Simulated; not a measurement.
# Li2Be2B2O12Pr2Al2, a composed functional: a self-consistent calculation at fixed positions

Program: an electronic-structure code (development build), plane waves with its own PAW datasets. The cell is a stack of two films. It was generated, and needn't be a real material.

## Input

Lengths are in Å, energies in eV and positions fractional. Keys for the starting density, mixing and convergence are left out.

```yaml
crystal:
  lattice:
    - [4.866945, -0.082033, -0.038921]
    - [2.333003, 4.595343, -0.032459]
    - [-0.081639, -0.031663, 10.871578]
  atoms:
    - { symbol: Li, position: [0.346955, 0.460175, 0.070444] }
    - { symbol: Li, position: [0.004579, 0.434169, 0.394279] }
    - { symbol: Be, position: [0.998384, 0.093744, 0.159393] }
    - { symbol: Be, position: [0.353303, 0.749261, 0.29493] }
    - { symbol: B, position: [0.703182, 0.731143, 0.127547] }
    - { symbol: B, position: [0.61294, 0.146889, 0.328743] }
    - { symbol: O, position: [0.713788, 0.028244, 0.093768] }
    - { symbol: O, position: [0.623494, 0.841823, 0.361503] }
    - { symbol: O, position: [0.943972, 0.448022, 0.115757] }
    - { symbol: O, position: [0.370485, 0.443536, 0.348326] }
    - { symbol: O, position: [0.931079, 0.112628, 0.318361] }
    - { symbol: O, position: [0.375968, 0.795886, 0.151983] }
    - { symbol: Pr, position: [0.534009, 0.450089, 0.570996] }
    - { symbol: Pr, position: [0.241371, 0.117646, 0.81866] }
    - { symbol: O, position: [0.637518, 0.172916, 0.802018] }
    - { symbol: O, position: [0.18749, 0.67242, 0.825707] }
    - { symbol: O, position: [0.045319, 0.980023, 0.585345] }
    - { symbol: O, position: [0.070265, 0.443775, 0.587534] }
    - { symbol: O, position: [0.60063, 0.958154, 0.55668] }
    - { symbol: O, position: [0.691109, 0.647477, 0.805948] }
    - { symbol: Al, position: [0.566935, 0.46284, 0.922763] }
    - { symbol: Al, position: [0.889942, 0.818482, 0.679072] }
kpoints:
  mp_grid: { grid: [4, 4, 2], shift: [0.0, 0.0, 0.5] }
magnetization:
  spin_polarized: false
scf:
  occupations: { method: fermi_dirac }
  lower_state_search: "off"
hamiltonian:
  pseudopotentials: { kind: paw }
  xc: { exchange: { pbe: 0.82, rpw86: 0.18 }, correlation: vwn5 }
basis:
  ecutwfc: 420
```

## Result

- Free energy: -22993.0957 eV per cell, -1045.1407 eV per atom (its zero depends on the PAW datasets)
- Energy extrapolated to zero smearing: -22992.6778 eV per cell
- Valence electrons: 120
- k-points at the start of the run: 16
- Spin: not polarised

Electrons near each atom are the smooth valence density's integral over a sphere (radii in Å: Li 1.40, Be 1.31, B 1.15, O 0.95, Pr 1.40, Al 1.40). The spheres may overlap, only waves up to 11 Å⁻¹ are summed, and the values aren't ionic charges.

| Atom | Electrons |
|---|---|
| Li 1 | 3.39 |
| Li 2 | 3.37 |
| Be 3 | 3.01 |
| Be 4 | 3.55 |
| B 5 | 3.94 |
| B 6 | 3.82 |
| O 7 | 5.74 |
| O 8 | 5.73 |
| O 9 | 5.84 |
| O 10 | 5.88 |
| O 11 | 5.83 |
| O 12 | 5.92 |
| Pr 13 | 10.34 |
| Pr 14 | 10.51 |
| O 15 | 5.81 |
| O 16 | 5.71 |
| O 17 | 5.69 |
| O 18 | 5.69 |
| O 19 | 5.63 |
| O 20 | 5.74 |
| Al 21 | 3.00 |
| Al 22 | 3.75 |

Long-wave Fourier components of the smooth valence density, as its integral over the cell times exp(-iG·r), in electrons:

| h k l | d, Å | Re | Im |
|---|---|---|---|
| 0 0 1 | 10.870 | -9.28 | 7.07 |
| 0 0 2 | 5.435 | -8.91 | -3.35 |
| 0 1 0 | 4.634 | 0.83 | -1.92 |
| 1 0 0 | 4.377 | -8.69 | 3.93 |
| 0 1 -1 | 4.272 | -0.86 | 4.05 |
| 0 1 1 | 4.253 | 4.23 | 2.30 |
| 1 1 0 | 4.240 | 0.17 | 2.53 |
| 1 0 -1 | 4.076 | -4.34 | -1.90 |
| 1 0 1 | 4.044 | 7.24 | -1.81 |
| 1 1 -1 | 3.972 | -1.33 | -3.01 |
| 1 1 1 | 3.928 | -3.41 | -5.44 |
| 0 0 3 | 3.623 | -16.1 | -2.99 |
| 0 1 -2 | 3.537 | -8.29 | -3.26 |
| 0 1 2 | 3.516 | -2.39 | 1.35 |

This state isn't known to be the ground state.
